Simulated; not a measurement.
# Pb2V6, ωPBEh: a self-consistent calculation at fixed positions

Program: an electronic-structure code (development build), plane waves with its own PAW datasets. The cell matches entry 1523836 of the Crystallography Open Database, at 1.011 times its volume per atom.

## Input

Lengths are in Å, energies in eV and positions fractional. Keys for the starting density, mixing and convergence are left out.

```yaml
crystal:
  lattice:
    - [4.95537, 0.0, 0.0]
    - [0.0, 4.95537, 0.0]
    - [0.0, 0.0, 4.95537]
  atoms:
    - { symbol: Pb, position: [0.0, 0.0, 0.0] }
    - { symbol: Pb, position: [0.5, 0.5, 0.5] }
    - { symbol: V, position: [0.25, 0.0, 0.5] }
    - { symbol: V, position: [0.5, 0.75, 0.0] }
    - { symbol: V, position: [0.75, 0.0, 0.5] }
    - { symbol: V, position: [0.5, 0.25, 0.0] }
    - { symbol: V, position: [0.0, 0.5, 0.75] }
    - { symbol: V, position: [0.0, 0.5, 0.25] }
kpoints:
  mp_grid: { grid: [2, 2, 2], shift: [0, 0, 0] }
magnetization:
  spin_polarized: false
scf:
  occupations: { method: fermi_dirac }
hamiltonian:
  pseudopotentials: { kind: paw }
  xc: wpbeh
basis:
  ecutwfc: 420
```

## Result

The hybrid ran on the mesh above. Its free energy and density were then corrected to a 4×4×4 mesh, by adding the change that a PBE run showed between the two meshes.

- Free energy: -41264.7882 eV per cell, -5158.0985 eV per atom (its zero depends on the PAW datasets)
- Valence electrons: 106
- k-points at the start of the run: 4
- Spin: not polarised

Electrons near each atom are the smooth valence density's integral over a sphere (radii in Å: Pb 1.40, V 1.40). The spheres may overlap, only waves up to 11 Å⁻¹ are summed, and the values aren't ionic charges.

| Atom | Electrons |
|---|---|
| Pb 1 | 12.57 |
| Pb 2 | 12.57 |
| V 3 | 12.35 |
| V 4 | 12.35 |
| V 5 | 12.35 |
| V 6 | 12.35 |
| V 7 | 12.35 |
| V 8 | 12.35 |

Long-wave Fourier components of the smooth valence density, as its integral over the cell times exp(-iG·r), in electrons:

| h k l | d, Å | Re | Im |
|---|---|---|---|
| 0 1 1 | 3.504 | -1.20 | 0.00 |
| 0 1 -1 | 3.504 | -1.20 | 0.00 |
| 1 0 1 | 3.504 | -1.20 | 0.00 |
| 1 0 -1 | 3.504 | -1.20 | 0.00 |
| 1 1 0 | 3.504 | -1.20 | 0.00 |
| 1 -1 0 | 3.504 | -1.20 | 0.00 |
| 0 0 2 | 2.478 | 26.4 | 0.00 |
| 0 2 0 | 2.478 | 26.4 | 0.00 |
| 2 0 0 | 2.478 | 26.4 | 0.00 |
| 0 1 2 | 2.216 | 25.1 | 0.00 |
| 0 1 -2 | 2.216 | 25.1 | 0.00 |
| 0 2 1 | 2.216 | -25.1 | 0.00 |
| 0 2 -1 | 2.216 | -25.1 | 0.00 |
| 1 0 2 | 2.216 | -25.1 | 0.00 |

This state isn't known to be the ground state.
